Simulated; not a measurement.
# In2Nb2O8, PBE: a self-consistent calculation at fixed positions

Program: an electronic-structure code (development build), plane waves with its own PAW datasets. The cell is strained, with displaced atoms. It was generated, and needn't be a real material.

## Input

Lengths are in Å, energies in eV and positions fractional. Keys for the starting density, mixing and convergence are left out.

```yaml
crystal:
  lattice:
    - [5.277144, -0.037089, -0.045094]
    - [-0.041609, 6.077363, 0.073899]
    - [-0.14021, 0.062596, 4.990604]
  atoms:
    - { symbol: In, position: [0.249566, 0.321156, 0.482069] }
    - { symbol: In, position: [0.753175, 0.67914, 0.502343] }
    - { symbol: Nb, position: [0.245341, 0.827361, 0.007995] }
    - { symbol: Nb, position: [0.742156, 0.176066, 0.99322] }
    - { symbol: O, position: [0.899998, 0.382526, 0.260089] }
    - { symbol: O, position: [0.602739, 0.382589, 0.744493] }
    - { symbol: O, position: [0.093932, 0.613075, 0.736892] }
    - { symbol: O, position: [0.395032, 0.624737, 0.270206] }
    - { symbol: O, position: [0.438589, 0.09685, 0.217571] }
    - { symbol: O, position: [0.063743, 0.096636, 0.780381] }
    - { symbol: O, position: [0.569257, 0.907958, 0.769159] }
    - { symbol: O, position: [0.936575, 0.895159, 0.207281] }
kpoints:
  mp_grid: { grid: [4, 3, 4], shift: [0.0, 0.0, 0.0] }
magnetization:
  spin_polarized: false
scf:
  occupations: { method: fermi_dirac }
  lower_state_search: "off"
hamiltonian:
  pseudopotentials: { kind: paw }
  xc: pbe
basis:
  ecutwfc: 420
```

## Result

- Free energy: -24845.8728 eV per cell, -2070.4894 eV per atom (its zero depends on the PAW datasets)
- Energy extrapolated to zero smearing: -24845.8728 eV per cell
- Valence electrons: 100
- k-points at the start of the run: 26
- Spin: not polarised

Electrons near each atom are the smooth valence density's integral over a sphere (radii in Å: In 1.40, Nb 1.40, O 0.95). The spheres may overlap, only waves up to 11 Å⁻¹ are summed, and the values aren't ionic charges.

| Atom | Electrons |
|---|---|
| In 1 | 11.37 |
| In 2 | 11.40 |
| Nb 3 | 11.53 |
| Nb 4 | 11.64 |
| O 5 | 5.66 |
| O 6 | 5.71 |
| O 7 | 5.64 |
| O 8 | 5.70 |
| O 9 | 5.69 |
| O 10 | 5.66 |
| O 11 | 5.65 |
| O 12 | 5.70 |

Long-wave Fourier components of the smooth valence density, as its integral over the cell times exp(-iG·r), in electrons:

| h k l | d, Å | Re | Im |
|---|---|---|---|
| 0 1 0 | 6.076 | 2.09 | 0.08 |
| 1 0 0 | 5.274 | 0.42 | 0.35 |
| 0 0 1 | 4.988 | 1.64 | -0.80 |
| 1 -1 0 | 4.008 | -2.94 | -1.09 |
| 1 1 0 | 3.957 | 1.36 | 0.86 |
| 0 1 1 | 3.902 | 19.8 | -0.07 |
| 0 1 -1 | 3.810 | 19.2 | -0.98 |
| 1 0 -1 | 3.692 | 2.62 | 0.18 |
| 1 0 1 | 3.560 | -1.97 | 0.41 |
| 1 -1 -1 | 3.194 | -25.1 | -1.19 |
| 1 1 -1 | 3.117 | 25.4 | 0.20 |
| 1 1 1 | 3.083 | 24.3 | 1.13 |
| 1 -1 1 | 3.060 | -23.2 | -1.51 |
| 0 2 0 | 3.038 | -9.61 | 0.23 |

This state isn't known to be the ground state.
